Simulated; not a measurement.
# Al2Cs2Cl2O6, PBEsol: a self-consistent calculation at fixed positions

Program: an electronic-structure code (development build), plane waves with its own PAW datasets. The cell is a known structure type with other elements put in, then strained and with its atoms displaced. It was generated, and needn't be a real material.

## Input

Lengths are in Å, energies in eV and positions fractional. Keys for the starting density, mixing and convergence are left out.

```yaml
crystal:
  lattice:
    - [7.720091, 0.132425, 0.163173]
    - [0.070233, 3.913638, -0.084151]
    - [-2.144585, -0.212281, 8.48471]
  atoms:
    - { symbol: Al, position: [0.379306, 0.245038, 0.328215] }
    - { symbol: Al, position: [0.620903, 0.748559, 0.67453] }
    - { symbol: Cs, position: [0.147792, 0.244671, 0.754964] }
    - { symbol: Cs, position: [0.85733, 0.747759, 0.253002] }
    - { symbol: Cl, position: [0.779385, 0.267668, 0.915424] }
    - { symbol: Cl, position: [0.222711, 0.750055, 0.08469] }
    - { symbol: O, position: [0.549465, 0.247729, 0.593318] }
    - { symbol: O, position: [0.434678, 0.754002, 0.421762] }
    - { symbol: O, position: [0.181014, 0.252403, 0.386165] }
    - { symbol: O, position: [0.824751, 0.759013, 0.610509] }
    - { symbol: O, position: [0.558981, 0.252457, 0.246996] }
    - { symbol: O, position: [0.429429, 0.746034, 0.754165] }
kpoints:
  mp_grid: { grid: [3, 5, 2], shift: [0.0, 0.5, 0.5] }
magnetization:
  spin_polarized: false
scf:
  occupations: { method: fermi_dirac }
  lower_state_search: "off"
hamiltonian:
  pseudopotentials: { kind: paw }
  xc: pbesol
basis:
  ecutwfc: 420
```

## Result

- Free energy: -17702.7118 eV per cell, -1475.2260 eV per atom (its zero depends on the PAW datasets)
- Energy extrapolated to zero smearing: -17702.3997 eV per cell
- Valence electrons: 74
- k-points at the start of the run: 15
- Spin: not polarised

Electrons near each atom are the smooth valence density's integral over a sphere (radii in Å: Al 1.40, Cs 1.40, Cl 1.28, O 0.95). The spheres may overlap, only waves up to 11 Å⁻¹ are summed, and the values aren't ionic charges.

| Atom | Electrons |
|---|---|
| Al 1 | 3.53 |
| Al 2 | 3.07 |
| Cs 3 | 6.69 |
| Cs 4 | 6.68 |
| Cl 5 | 6.06 |
| Cl 6 | 6.05 |
| O 7 | 5.37 |
| O 8 | 5.36 |
| O 9 | 5.47 |
| O 10 | 5.44 |
| O 11 | 5.48 |
| O 12 | 5.43 |

Long-wave Fourier components of the smooth valence density, as its integral over the cell times exp(-iG·r), in electrons:

| h k l | d, Å | Re | Im |
|---|---|---|---|
| 0 0 1 | 8.522 | -9.52 | 0.38 |
| 1 0 0 | 7.523 | -8.28 | -1.18 |
| 1 0 -1 | 6.393 | 9.90 | 0.67 |
| 1 0 1 | 5.102 | 5.53 | -0.09 |
| 0 0 2 | 4.261 | -10.3 | 0.17 |
| 1 0 -2 | 4.124 | -3.99 | -0.65 |
| 0 1 0 | 3.909 | -0.21 | -0.02 |
| 2 0 -1 | 3.766 | -7.83 | -1.18 |
| 2 0 0 | 3.761 | -2.47 | 1.63 |
| 0 1 -1 | 3.612 | -0.80 | -0.51 |
| 1 1 0 | 3.504 | -0.36 | 0.22 |
| 0 1 1 | 3.497 | -0.92 | -0.33 |
| 1 -1 0 | 3.435 | 0.39 | -0.84 |
| 1 1 -1 | 3.416 | 3.32 | -1.36 |

This state isn't known to be the ground state.
